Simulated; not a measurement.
# V2O8Dy2, a composed functional: a self-consistent calculation at fixed positions

Program: an electronic-structure code (development build), plane waves with its own PAW datasets. The cell is a known structure type with other elements put in, then strained and with its atoms displaced. It was generated, and needn't be a real material.

## Input

Lengths are in Å, energies in eV and positions fractional. Keys for the starting density, mixing and convergence are left out.

```yaml
crystal:
  lattice:
    - [5.356745, 0.000725, 0.003914]
    - [0.000745, 5.482564, -0.011455]
    - [-0.588381, -0.01075, 5.139344]
  atoms:
    - { symbol: V, position: [0.206678, 0.263404, 0.964409] }
    - { symbol: V, position: [0.778647, 0.702195, 0.018783] }
    - { symbol: O, position: [0.500904, 0.455798, 0.280664] }
    - { symbol: O, position: [0.017554, 0.456801, 0.683244] }
    - { symbol: O, position: [0.505172, 0.517809, 0.745566] }
    - { symbol: O, position: [0.009849, 0.565315, 0.258796] }
    - { symbol: O, position: [0.10061, 0.083384, 0.257866] }
    - { symbol: O, position: [0.385193, 0.132241, 0.75448] }
    - { symbol: O, position: [0.89822, 0.925123, 0.771344] }
    - { symbol: O, position: [0.598593, 0.902301, 0.245395] }
    - { symbol: Dy, position: [0.220466, 0.778378, 0.511655] }
    - { symbol: Dy, position: [0.754567, 0.236467, 0.504472] }
kpoints:
  mp_grid: { grid: [4, 4, 4], shift: [0.5, 0.5, 0.5] }
magnetization:
  spin_polarized: false
scf:
  occupations: { method: cold, width: 0.0638 }
  lower_state_search: "off"
hamiltonian:
  pseudopotentials: { kind: paw }
  xc: { exchange: rpw86, correlation: none }
basis:
  ecutwfc: 420
```

## Result

- Free energy: -31472.9821 eV per cell, -2622.7485 eV per atom (its zero depends on the PAW datasets)
- Energy extrapolated to zero smearing: -31472.9688 eV per cell
- Valence electrons: 114
- k-points at the start of the run: 32
- Spin: not polarised

Electrons near each atom are the smooth valence density's integral over a sphere (radii in Å: V 1.40, O 0.95, Dy 1.40). The spheres may overlap, only waves up to 11 Å⁻¹ are summed, and the values aren't ionic charges.

| Atom | Electrons |
|---|---|
| V 1 | 12.82 |
| V 2 | 12.57 |
| O 3 | 5.58 |
| O 4 | 5.75 |
| O 5 | 5.56 |
| O 6 | 5.76 |
| O 7 | 5.65 |
| O 8 | 5.70 |
| O 9 | 5.65 |
| O 10 | 5.56 |
| Dy 11 | 18.04 |
| Dy 12 | 18.14 |

Long-wave Fourier components of the smooth valence density, as its integral over the cell times exp(-iG·r), in electrons:

| h k l | d, Å | Re | Im |
|---|---|---|---|
| 0 1 0 | 5.482 | -2.98 | -1.99 |
| 1 0 0 | 5.322 | 8.51 | -0.63 |
| 0 0 1 | 5.140 | -14.9 | 2.27 |
| 1 0 -1 | 3.926 | -4.22 | 0.47 |
| 1 -1 0 | 3.819 | -2.00 | -5.37 |
| 1 1 0 | 3.818 | 5.10 | 0.63 |
| 0 1 -1 | 3.757 | -8.87 | 1.52 |
| 0 1 1 | 3.742 | 2.28 | 0.72 |
| 1 0 1 | 3.505 | 3.74 | 1.17 |
| 1 1 -1 | 3.196 | -37.6 | -3.41 |
| 1 -1 -1 | 3.187 | 39.7 | 0.26 |
| 1 -1 1 | 2.957 | 41.6 | 3.31 |
| 1 1 1 | 2.949 | -43.2 | -1.71 |
| 0 2 0 | 2.741 | -16.6 | -1.04 |

This state isn't known to be the ground state.
